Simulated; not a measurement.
# Nb2Cr4, r2SCAN +U: a self-consistent calculation at fixed positions

Program: an electronic-structure code (development build), plane waves with its own PAW datasets. The cell is strained, with displaced atoms. It was generated, and needn't be a real material.

## Input

Lengths are in Å, energies in eV and positions fractional. Keys for the starting density, mixing and convergence are left out.

```yaml
crystal:
  lattice:
    - [-0.025259, 3.368166, 3.460192]
    - [3.504513, -0.071414, 3.506347]
    - [3.463988, 3.373796, -0.030889]
  atoms:
    - { symbol: Nb, position: [0.979699, 0.997918, 0.001624] }
    - { symbol: Nb, position: [0.291497, 0.178287, 0.307161] }
    - { symbol: Cr, position: [0.642038, 0.639607, 0.632053] }
    - { symbol: Cr, position: [0.111606, 0.616389, 0.687938] }
    - { symbol: Cr, position: [0.656891, 0.649772, 0.099233] }
    - { symbol: Cr, position: [0.636173, 0.113739, 0.633822] }
kpoints:
  mp_grid: { grid: [5, 5, 5], shift: [0.5, 0.0, 0.0] }
magnetization:
  spin_polarized: false
scf:
  occupations: { method: fermi_dirac, width: 0.055 }
  lower_state_search: "off"
hamiltonian:
  pseudopotentials: { kind: paw }
  xc: r2scan
  hubbard:
    projectors: all-electron-ortho-atomic
    sites:
      - { species: Cr, l: d, u_eff: 3.85 }
      - { species: Nb, l: d, u_eff: 2.4 }
basis:
  ecutwfc: 500
```

## Result

- Free energy: -22631.1718 eV per cell, -3771.8620 eV per atom (its zero depends on the PAW datasets)
- Energy extrapolated to zero smearing: -22631.1457 eV per cell
- Valence electrons: 82
- k-points at the start of the run: 63
- Spin: not polarised

Electrons near each atom are the smooth valence density's integral over a sphere (radii in Å: Nb 1.40, Cr 1.40). The spheres may overlap, only waves up to 11 Å⁻¹ are summed, and the values aren't ionic charges.

| Atom | Electrons |
|---|---|
| Nb 1 | 11.46 |
| Nb 2 | 11.46 |
| Cr 3 | 14.09 |
| Cr 4 | 14.11 |
| Cr 5 | 14.18 |
| Cr 6 | 14.06 |

Eigenvalues of the Hubbard occupation matrices (for one spin):

- Nb 1 4d: 0.38 0.41 0.41 0.45 0.47
- Nb 2 4d: 0.38 0.41 0.42 0.44 0.47
- Cr 3 3d: 0.31 0.40 0.53 0.66 0.72
- Cr 4 3d: 0.37 0.40 0.48 0.66 0.70
- Cr 5 3d: 0.34 0.40 0.49 0.68 0.71
- Cr 6 3d: 0.34 0.39 0.55 0.63 0.71

Long-wave Fourier components of the smooth valence density, as its integral over the cell times exp(-iG·r), in electrons:

| h k l | d, Å | Re | Im |
|---|---|---|---|
| 0 1 0 | 4.064 | -0.68 | 9.79 |
| 0 0 1 | 4.001 | -4.35 | 11.9 |
| 1 0 0 | 3.992 | -5.39 | 11.7 |
| 1 1 1 | 3.953 | -7.21 | -3.53 |
| 1 1 0 | 3.498 | -7.10 | 0.39 |
| 0 1 1 | 3.496 | -5.11 | 0.02 |
| 1 0 1 | 3.406 | 2.12 | 5.19 |
| 1 2 1 | 2.478 | 10.1 | 0.36 |
| 1 0 -1 | 2.468 | 11.8 | -0.23 |
| 0 1 -1 | 2.468 | 8.47 | 8.57 |
| 1 -1 0 | 2.463 | 9.21 | -2.41 |
| 1 1 2 | 2.417 | 8.03 | -5.17 |
| 2 1 1 | 2.413 | 9.38 | -0.79 |
| 1 2 0 | 2.123 | 15.1 | 8.57 |

This state isn't known to be the ground state.
